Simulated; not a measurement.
# Sc4Se8SiAu, LDA: a self-consistent calculation at fixed positions

Program: an electronic-structure code (development build), plane waves with its own PAW datasets. The cell is a crystal's, with a point defect. It was generated, and needn't be a real material.

## Input

Lengths are in Å, energies in eV and positions fractional. Keys for the starting density, mixing and convergence are left out.

```yaml
crystal:
  lattice:
    - [-0.051625, 5.166532, 5.100076]
    - [5.209617, -0.096526, 5.144977]
    - [5.093857, 5.095673, 0.019234]
  atoms:
    - { symbol: Sc, position: [0.409811, 0.388756, 0.413984] }
    - { symbol: Sc, position: [0.785934, 0.400591, 0.383908] }
    - { symbol: Sc, position: [0.380118, 0.399146, 0.815632] }
    - { symbol: Sc, position: [0.433079, 0.810806, 0.406791] }
    - { symbol: Se, position: [0.619929, 0.637136, 0.651571] }
    - { symbol: Se, position: [0.054976, 0.659479, 0.636837] }
    - { symbol: Se, position: [0.631379, 0.650135, 0.077746] }
    - { symbol: Se, position: [0.639167, 0.100473, 0.627105] }
    - { symbol: Se, position: [0.131506, 0.124077, 0.149959] }
    - { symbol: Se, position: [0.588622, 0.114529, 0.147722] }
    - { symbol: Se, position: [0.159994, 0.162969, 0.565276] }
    - { symbol: Se, position: [0.133839, 0.559068, 0.146429] }
    - { symbol: Si, position: [0.018765, 0.002938, 0.976043] }
    - { symbol: Au, position: [0.799021, 0.893358, 0.430911] }
kpoints:
  mp_grid: { grid: [3, 3, 3], shift: [0.0, 0.0, 0.0] }
magnetization:
  spin_polarized: false
scf:
  occupations: { method: fermi_dirac }
  lower_state_search: "off"
hamiltonian:
  pseudopotentials: { kind: paw }
  xc: lda
total_charge: -2
basis:
  ecutwfc: 420
```

## Result

- Free energy: -64880.7599 eV per cell, -4634.3400 eV per atom (its zero depends on the PAW datasets)
- Energy extrapolated to zero smearing: -64880.6725 eV per cell
- Valence electrons: 197
- k-points at the start of the run: 14
- Spin: not polarised

Electrons near each atom are the smooth valence density's integral over a sphere (radii in Å: Sc 1.40, Se 1.40, Si 1.40, Au 1.40). The spheres may overlap, only waves up to 11 Å⁻¹ are summed, and the values aren't ionic charges.

| Atom | Electrons |
|---|---|
| Sc 1 | 10.17 |
| Sc 2 | 10.19 |
| Sc 3 | 10.02 |
| Sc 4 | 10.22 |
| Se 5 | 15.73 |
| Se 6 | 15.32 |
| Se 7 | 15.29 |
| Se 8 | 16.04 |
| Se 9 | 15.22 |
| Se 10 | 15.33 |
| Se 11 | 15.27 |
| Se 12 | 15.20 |
| Si 13 | 3.29 |
| Au 14 | 18.67 |

Long-wave Fourier components of the smooth valence density, as its integral over the cell times exp(-iG·r), in electrons:

| h k l | d, Å | Re | Im |
|---|---|---|---|
| 0 1 0 | 6.052 | -1.88 | 1.60 |
| 1 0 0 | 5.982 | -14.4 | 10.1 |
| 1 1 1 | 5.905 | -4.82 | -4.47 |
| 0 0 1 | 5.875 | -33.5 | -16.8 |
| 1 0 1 | 5.177 | 0.14 | -17.2 |
| 0 1 1 | 5.175 | -16.1 | -13.8 |
| 1 1 0 | 5.113 | -17.7 | 14.4 |
| 1 -1 0 | 3.721 | 21.1 | 9.09 |
| 1 2 1 | 3.660 | 19.0 | -3.98 |
| 0 1 -1 | 3.646 | -4.59 | 4.38 |
| 2 1 1 | 3.629 | 20.0 | -4.75 |
| 1 0 -1 | 3.615 | -0.85 | -8.40 |
| 1 1 2 | 3.603 | -5.55 | 8.56 |
| 0 2 1 | 3.158 | 18.9 | -29.4 |

This state isn't known to be the ground state.
